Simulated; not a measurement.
# GeTl2Se4Cd, PBE with spin-orbit coupling: a self-consistent calculation at fixed positions

Program: an electronic-structure code (development build), plane waves with its own PAW datasets. The cell is a known structure type with other elements put in, at an estimated volume. It was generated, and needn't be a real material.

## Input

Lengths are in Å, energies in eV and positions fractional. Keys for the starting density, mixing and convergence are left out.

```yaml
crystal:
  lattice:
    - [0.0, 6.129333, 0.0]
    - [6.129333, 0.0, 0.0]
    - [3.064666, 3.064666, -5.893093]
  atoms:
    - { symbol: Ge, position: [0.5, 0.5, 0.0] }
    - { symbol: Tl, position: [0.25, 0.75, 0.5] }
    - { symbol: Tl, position: [0.75, 0.25, 0.5] }
    - { symbol: Se, position: [0.4042, 0.4042, 0.7326] }
    - { symbol: Se, position: [0.5958, 0.1368, 0.2674] }
    - { symbol: Se, position: [0.8632, 0.8632, 0.7326] }
    - { symbol: Se, position: [0.1368, 0.5958, 0.2674] }
    - { symbol: Cd, position: [0.0, 0.0, 0.0] }
kpoints:
  mp_grid: { grid: [4, 4, 3], shift: [0.5, 0.5, 0.0] }
magnetization:
  noncollinear: true
  spin_orbit: true
scf:
  occupations: { method: fermi_dirac, width: 0.0106 }
hamiltonian:
  pseudopotentials: { kind: paw_fr }
  xc: pbe
basis:
  ecutwfc: 420
```

## Result

- Free energy: -57387.9956 eV per cell, -7173.4994 eV per atom (its zero depends on the PAW datasets)
- Energy extrapolated to zero smearing: -57387.9945 eV per cell
- Valence electrons: 124
- k-points at the start of the run: 16
- Spin: spinor wavefunctions, with every site's spin moment under 0.01 μB

Electrons near each atom are the smooth valence density's integral over a sphere (radii in Å: Ge 1.40, Tl 1.40, Se 1.40, Cd 1.40). The spheres may overlap, only waves up to 11 Å⁻¹ are summed, and the values aren't ionic charges.

| Atom | Electrons |
|---|---|
| Ge 1 | 12.84 |
| Tl 2 | 11.56 |
| Tl 3 | 11.56 |
| Se 4 | 15.13 |
| Se 5 | 15.13 |
| Se 6 | 15.13 |
| Se 7 | 15.13 |
| Cd 8 | 18.58 |

Long-wave Fourier components of the smooth valence density, as its integral over the cell times exp(-iG·r), in electrons:

| h k l | d, Å | Re | Im |
|---|---|---|---|
| 0 0 1 | 5.893 | 2.35 | 0.00 |
| 0 1 0 | 5.438 | 0.41 | 0.00 |
| 0 1 1 | 5.438 | 0.41 | 0.00 |
| 1 0 0 | 5.438 | 0.41 | 0.00 |
| 1 0 1 | 5.438 | 0.41 | 0.00 |
| 1 -1 0 | 4.334 | 9.76 | 0.00 |
| 1 1 1 | 4.334 | 9.77 | 0.00 |
| 1 1 0 | 3.491 | 41.0 | 46.6 |
| 1 1 2 | 3.491 | 41.0 | -46.6 |
| 1 -1 1 | 3.491 | 41.0 | 46.6 |
| 1 -1 -1 | 3.491 | 41.0 | -46.6 |
| 0 1 -1 | 3.308 | 8.95 | 0.00 |
| 1 0 -1 | 3.308 | 8.95 | 0.00 |
| 0 1 2 | 3.308 | 8.95 | 0.00 |

This state isn't known to be the ground state.
